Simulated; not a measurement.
# Sr2CuO2Cl2, PBE with spin-orbit coupling: a self-consistent calculation at fixed positions

Program: an electronic-structure code (development build), plane waves with its own PAW datasets. The cell is strained, with displaced atoms. It was generated, and needn't be a real material.

## Input

Lengths are in Å, energies in eV and positions fractional. Keys for the starting density, mixing and convergence are left out.

```yaml
crystal:
  lattice:
    - [-0.072063, 4.01271, -0.07559]
    - [3.977295, -0.072063, 0.007097]
    - [1.938674, 2.118821, -7.753797]
  atoms:
    - { symbol: Sr, position: [0.41249, 0.40539, 0.189213] }
    - { symbol: Sr, position: [0.603471, 0.665427, 0.77117] }
    - { symbol: Cu, position: [0.041828, 0.010807, 0.99668], spin: 1, spin_axis: [0.23446, 0.25625, -0.93774] }
    - { symbol: O, position: [0.4631, 0.020735, 0.005717] }
    - { symbol: O, position: [0.952521, 0.505782, 0.015089] }
    - { symbol: Cl, position: [0.201827, 0.210126, 0.603439] }
    - { symbol: Cl, position: [0.813261, 0.835735, 0.343877] }
kpoints:
  mp_grid: { grid: [5, 5, 3], shift: [0.5, 0.0, 0.0] }
magnetization:
  noncollinear: true
  spin_orbit: true
scf:
  occupations: { method: fermi_dirac }
hamiltonian:
  pseudopotentials: { kind: paw_fr }
  xc: pbe
basis:
  ecutwfc: 420
```

## Result

- Free energy: -17017.4633 eV per cell, -2431.0662 eV per atom (its zero depends on the PAW datasets)
- Energy extrapolated to zero smearing: -17017.4486 eV per cell
- Valence electrons: 65
- k-points at the start of the run: 75
- Spin: spinor wavefunctions, with every site's spin moment under 0.01 μB

Electrons near each atom are the smooth valence density's integral over a sphere (radii in Å: Sr 1.40, Cu 1.40, O 0.95, Cl 1.28). The spheres may overlap, only waves up to 11 Å⁻¹ are summed, and the values aren't ionic charges.

| Atom | Electrons |
|---|---|
| Sr 1 | 8.26 |
| Sr 2 | 8.04 |
| Cu 3 | 19.28 |
| O 4 | 5.74 |
| O 5 | 5.67 |
| Cl 6 | 6.24 |
| Cl 7 | 6.27 |

Long-wave Fourier components of the smooth valence density, as the integral over the cell of the density times exp(-iG·r), in electrons:

| h k l | d, Å | Re | Im |
|---|---|---|---|
| 0 0 1 | 7.715 | 25.4 | -1.38 |
| 1 0 1 | 3.916 | 10.6 | -3.94 |
| 0 0 2 | 3.858 | 15.4 | -3.39 |
| 0 1 0 | 3.852 | 11.4 | -0.31 |
| 0 1 1 | 3.847 | 9.19 | 0.23 |
| 1 0 0 | 3.844 | 8.60 | -3.48 |
| 1 0 2 | 3.222 | 11.6 | -4.65 |
| 0 1 -1 | 3.149 | 12.8 | -1.73 |
| 0 1 2 | 3.142 | 10.0 | -1.45 |
| 1 0 -1 | 3.105 | 10.3 | -2.76 |
| 1 -1 0 | 2.875 | 20.8 | -3.66 |
| 1 1 1 | 2.773 | 19.3 | -6.66 |
| 1 -1 1 | 2.720 | 2.04 | -5.72 |
| 1 -1 -1 | 2.669 | 5.21 | -5.83 |

This state isn't known to be the ground state.
